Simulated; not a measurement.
# Al4Ho2, PBE: a self-consistent calculation at fixed positions

Program: an electronic-structure code (development build), plane waves with its own PAW datasets. The cell is a known structure type with other elements put in, at an estimated volume. It was generated, and needn't be a real material.

## Input

Lengths are in Å, energies in eV and positions fractional. Keys for the starting density, mixing and convergence are left out.

```yaml
crystal:
  lattice:
    - [0.0, 3.85494359, 3.85494359]
    - [3.85494359, 0.0, 3.85494359]
    - [3.85494359, 3.85494359, 0.0]
  atoms:
    - { symbol: Al, position: [0.625, 0.625, 0.625], spin: 0.0 }
    - { symbol: Al, position: [0.125, 0.625, 0.625], spin: 0.0 }
    - { symbol: Al, position: [0.625, 0.625, 0.125], spin: 0.0 }
    - { symbol: Al, position: [0.625, 0.125, 0.625], spin: 0.0 }
    - { symbol: Ho, position: [0.0, 0.0, 0.0], spin: 4.0 }
    - { symbol: Ho, position: [0.25, 0.25, 0.25], spin: 4.0 }
kpoints:
  mp_grid: { grid: [4, 4, 4], shift: [0.0, 0.0, 0.0] }
magnetization:
  spin_polarized: true
scf:
  occupations: { method: fermi_dirac }
hamiltonian:
  pseudopotentials: { kind: paw }
  xc: pbe
basis:
  ecutwfc: 420
```

## Result

- Free energy: -24791.5163 eV per cell, -4131.9194 eV per atom (its zero depends on the PAW datasets)
- Energy extrapolated to zero smearing: -24791.3959 eV per cell
- Valence electrons: 54
- k-points at the start of the run: 36 (the crystal's symmetry wasn't imposed)
- Spin: collinear
- Total spin moment of the cell: about 7.3 μB

Electrons near each atom are the smooth valence density's integral over a sphere (radii in Å: Al 1.40, Ho 1.40). The spheres may overlap, only waves up to 11 Å⁻¹ are summed, and the values aren't ionic charges. The spin moments are the program's own, from other spheres that don't overlap.

| Atom | Electrons | Spin moment, μB |
|---|---|---|
| Al 1 | 2.25 | -0.01 |
| Al 2 | 2.25 | -0.01 |
| Al 3 | 2.25 | -0.01 |
| Al 4 | 2.25 | -0.01 |
| Ho 5 | 18.98 | 3.62 |
| Ho 6 | 18.98 | 3.62 |

Long-wave Fourier components of the smooth valence density, as its integral over the cell times exp(-iG·r), in electrons:

| h k l | d, Å | Re | Im |
|---|---|---|---|
| 0 0 1 | 4.451 | 14.6 | -14.6 |
| 0 1 0 | 4.451 | 14.6 | -14.6 |
| 1 0 0 | 4.451 | 14.6 | -14.6 |
| 1 1 1 | 4.451 | 14.6 | 14.6 |
| 0 1 -1 | 2.726 | 25.1 | 0.00 |
| 1 0 -1 | 2.726 | 25.1 | 0.00 |
| 1 1 2 | 2.726 | 25.1 | 0.00 |
| 1 2 1 | 2.726 | 25.1 | 0.00 |
| 1 -1 0 | 2.726 | 25.1 | 0.00 |
| 2 1 1 | 2.726 | 25.1 | 0.00 |
| 0 1 2 | 2.325 | 11.0 | 11.0 |
| 0 2 1 | 2.325 | 11.0 | 11.0 |
| 1 0 2 | 2.325 | 11.0 | 11.0 |
| 1 1 -1 | 2.325 | 11.0 | -11.0 |

This state isn't known to be the ground state. An open f shell has many self-consistent states, and a run often ends in a higher one.
